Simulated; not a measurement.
# Si4Ir4Nd2, PBE: a self-consistent calculation at fixed positions

Program: an electronic-structure code (development build), plane waves with its own PAW datasets. The cell is strained, with displaced atoms. It was generated, and needn't be a real material.

## Input

Lengths are in Å, energies in eV and positions fractional. Keys for the starting density, mixing and convergence are left out.

```yaml
crystal:
  lattice:
    - [-0.030306, 8.20499, -0.007098]
    - [4.084586, -0.015153, 0.003505]
    - [2.030377, 2.048065, -5.073279]
  atoms:
    - { symbol: Si, position: [0.198234, 0.389879, 0.242255], spin: 0.0 }
    - { symbol: Si, position: [0.674213, 0.363468, 0.25865], spin: 0.0 }
    - { symbol: Si, position: [0.341273, 0.631482, 0.703303], spin: 0.0 }
    - { symbol: Si, position: [0.847499, 0.67344, 0.752994], spin: 0.0 }
    - { symbol: Ir, position: [0.386076, 0.336027, 0.451226], spin: 1.0 }
    - { symbol: Ir, position: [0.89023, 0.265325, 0.479097], spin: 1.0 }
    - { symbol: Ir, position: [0.143574, 0.780844, 0.520488], spin: 1.0 }
    - { symbol: Ir, position: [0.599223, 0.740882, 0.522503], spin: 1.0 }
    - { symbol: Nd, position: [0.00164, 0.977608, 0.986202], spin: -3.0 }
    - { symbol: Nd, position: [0.502634, 0.022247, 0.979955], spin: -3.0 }
kpoints:
  mp_grid: { grid: [3, 5, 4], shift: [0.5, 0.0, 0.0] }
magnetization:
  spin_polarized: true
scf:
  occupations: { method: fermi_dirac }
hamiltonian:
  pseudopotentials: { kind: paw }
  xc: pbe
basis:
  ecutwfc: 420
```

## Result

- Free energy: -64952.6004 eV per cell, -6495.2600 eV per atom (its zero depends on the PAW datasets)
- Energy extrapolated to zero smearing: -64952.4638 eV per cell
- Valence electrons: 112
- k-points at the start of the run: 31
- Spin: collinear
- Total spin moment of the cell: about -6.7 μB

Electrons near each atom are the smooth valence density's integral over a sphere (radii in Å: Si 1.40, Ir 1.40, Nd 1.40). The spheres may overlap, only waves up to 11 Å⁻¹ are summed, and the values aren't ionic charges. The spin moments are the program's own, from other spheres that don't overlap.

| Atom | Electrons | Spin moment, μB |
|---|---|---|
| Si 1 | 4.07 | 0.00 |
| Si 2 | 4.06 | 0.00 |
| Si 3 | 5.30 | 0.00 |
| Si 4 | 3.92 | 0.00 |
| Ir 5 | 16.65 | 0.01 |
| Ir 6 | 16.14 | 0.01 |
| Ir 7 | 16.43 | 0.01 |
| Ir 8 | 16.50 | 0.01 |
| Nd 9 | 11.63 | -3.12 |
| Nd 10 | 11.61 | -3.16 |

Long-wave Fourier components of the smooth valence density, as the integral over the cell of the density times exp(-iG·r), in electrons:

| h k l | d, Å | Re | Im |
|---|---|---|---|
| 1 0 0 | 7.602 | -3.08 | -3.62 |
| 1 0 1 | 5.224 | 1.08 | 4.67 |
| 0 0 1 | 5.073 | -34.8 | -0.15 |
| 2 0 1 | 3.806 | 14.6 | 1.33 |
| 2 0 0 | 3.801 | 18.2 | 1.01 |
| 0 1 0 | 3.791 | 6.28 | 2.02 |
| 0 1 1 | 3.787 | 9.07 | 2.36 |
| 1 0 -1 | 3.635 | 3.36 | 1.55 |
| 1 -1 0 | 3.610 | 2.92 | 2.89 |
| 1 1 1 | 3.588 | -6.63 | 5.07 |
| 1 -1 -1 | 3.221 | -1.81 | -4.79 |
| 1 1 0 | 3.210 | 8.14 | 0.39 |
| 2 -1 0 | 2.905 | -21.2 | -5.88 |
| 2 1 1 | 2.884 | -20.0 | 7.98 |

This state isn't known to be the ground state. An open f shell has many self-consistent states, and a run often ends in a higher one.
